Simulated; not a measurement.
# Cl12Cr4, PBE +U: a self-consistent calculation at fixed positions

Program: an electronic-structure code (development build), plane waves with its own PAW datasets. The cell is a known structure type with other elements put in, at an estimated volume. It was generated, and needn't be a real material.

## Input

Lengths are in Å, energies in eV and positions fractional. Keys for the starting density, mixing and convergence are left out.

```yaml
crystal:
  lattice:
    - [3.10674405, 5.38104048, 0.0]
    - [-3.10674505, 5.38104048, 5.76754512]
    - [6.2134891, 0.0, 5.76754512]
  atoms:
    - { symbol: Cl, position: [0.0325, 0.9675, 0.2825] }
    - { symbol: Cl, position: [0.5325, 0.4675, 0.7825] }
    - { symbol: Cl, position: [0.44, 0.875, 0.875] }
    - { symbol: Cl, position: [0.94, 0.375, 0.375] }
    - { symbol: Cl, position: [0.0325, 0.2825, 0.9675] }
    - { symbol: Cl, position: [0.5325, 0.7825, 0.4675] }
    - { symbol: Cl, position: [0.4675, 0.5325, 0.2175] }
    - { symbol: Cl, position: [0.9675, 0.0325, 0.7175] }
    - { symbol: Cl, position: [0.06, 0.625, 0.625] }
    - { symbol: Cl, position: [0.56, 0.125, 0.125] }
    - { symbol: Cl, position: [0.4675, 0.2175, 0.5325] }
    - { symbol: Cl, position: [0.9675, 0.7175, 0.0325] }
    - { symbol: Cr, position: [0.0, 0.0, 0.0], spin: 3.0 }
    - { symbol: Cr, position: [0.5, 0.5, 0.5], spin: 3.0 }
    - { symbol: Cr, position: [0.25, 0.75, 0.75], spin: -3.0 }
    - { symbol: Cr, position: [0.75, 0.25, 0.25], spin: -3.0 }
kpoints:
  mp_grid: { grid: [4, 3, 3], shift: [0.5, 0.5, 0.5] }
magnetization:
  spin_polarized: true
scf:
  occupations: { method: fermi_dirac, width: 0.0352 }
hamiltonian:
  pseudopotentials: { kind: paw }
  xc: pbe
  hubbard:
    projectors: all-electron-ortho-atomic
    sites: [{ species: Cr, l: d, u_eff: 5.73 }]
    double_counting: amf
basis:
  ecutwfc: 420
```

## Result

- Free energy: -26492.2368 eV per cell, -1655.7648 eV per atom (its zero depends on the PAW datasets)
- Energy extrapolated to zero smearing: -26492.2368 eV per cell
- Valence electrons: 140
- k-points at the start of the run: 18 (the crystal's symmetry wasn't imposed)
- Spin: collinear
- Total spin moment of the cell: about 0.0 μB

Electrons near each atom are the smooth valence density's integral over a sphere (radii in Å: Cl 1.28, Cr 1.40). The spheres may overlap, only waves up to 11 Å⁻¹ are summed, and the values aren't ionic charges. The spin moments are the program's own, from other spheres that don't overlap.

| Atom | Electrons | Spin moment, μB |
|---|---|---|
| Cl 1 | 6.20 | 0.03 |
| Cl 2 | 6.20 | 0.03 |
| Cl 3 | 6.20 | 0.00 |
| Cl 4 | 6.20 | 0.00 |
| Cl 5 | 6.20 | -0.03 |
| Cl 6 | 6.20 | -0.03 |
| Cl 7 | 6.20 | 0.03 |
| Cl 8 | 6.20 | 0.03 |
| Cl 9 | 6.20 | 0.00 |
| Cl 10 | 6.20 | 0.00 |
| Cl 11 | 6.20 | -0.03 |
| Cl 12 | 6.20 | -0.03 |
| Cr 13 | 13.11 | 0.64 |
| Cr 14 | 13.11 | 0.64 |
| Cr 15 | 13.11 | -0.64 |
| Cr 16 | 13.11 | -0.64 |

Long-wave Fourier components of the smooth valence density, as the integral over the cell of the density times exp(-iG·r), in electrons:

| h k l | d, Å | Re | Im |
|---|---|---|---|
| 1 1 0 | 5.381 | 52.2 | 0.00 |
| 0 1 -1 | 5.381 | 52.2 | 0.00 |
| 1 0 1 | 5.381 | 52.2 | 0.00 |
| 1 2 -1 | 3.107 | 16.3 | 0.00 |
| 2 1 1 | 3.107 | 16.3 | 0.00 |
| 1 -1 2 | 3.107 | 16.3 | 0.00 |
| 0 2 2 | 2.884 | -3.87 | 0.00 |
| 1 1 -2 | 2.735 | -30.8 | 0.00 |
| 1 3 0 | 2.735 | 30.8 | 0.00 |
| 2 0 0 | 2.735 | 30.8 | 0.00 |
| 2 2 2 | 2.735 | -30.8 | 0.00 |
| 1 -2 1 | 2.735 | -30.8 | 0.00 |
| 1 0 3 | 2.735 | 30.8 | 0.00 |
| 2 2 0 | 2.691 | 29.1 | 0.00 |

This state isn't known to be the ground state.
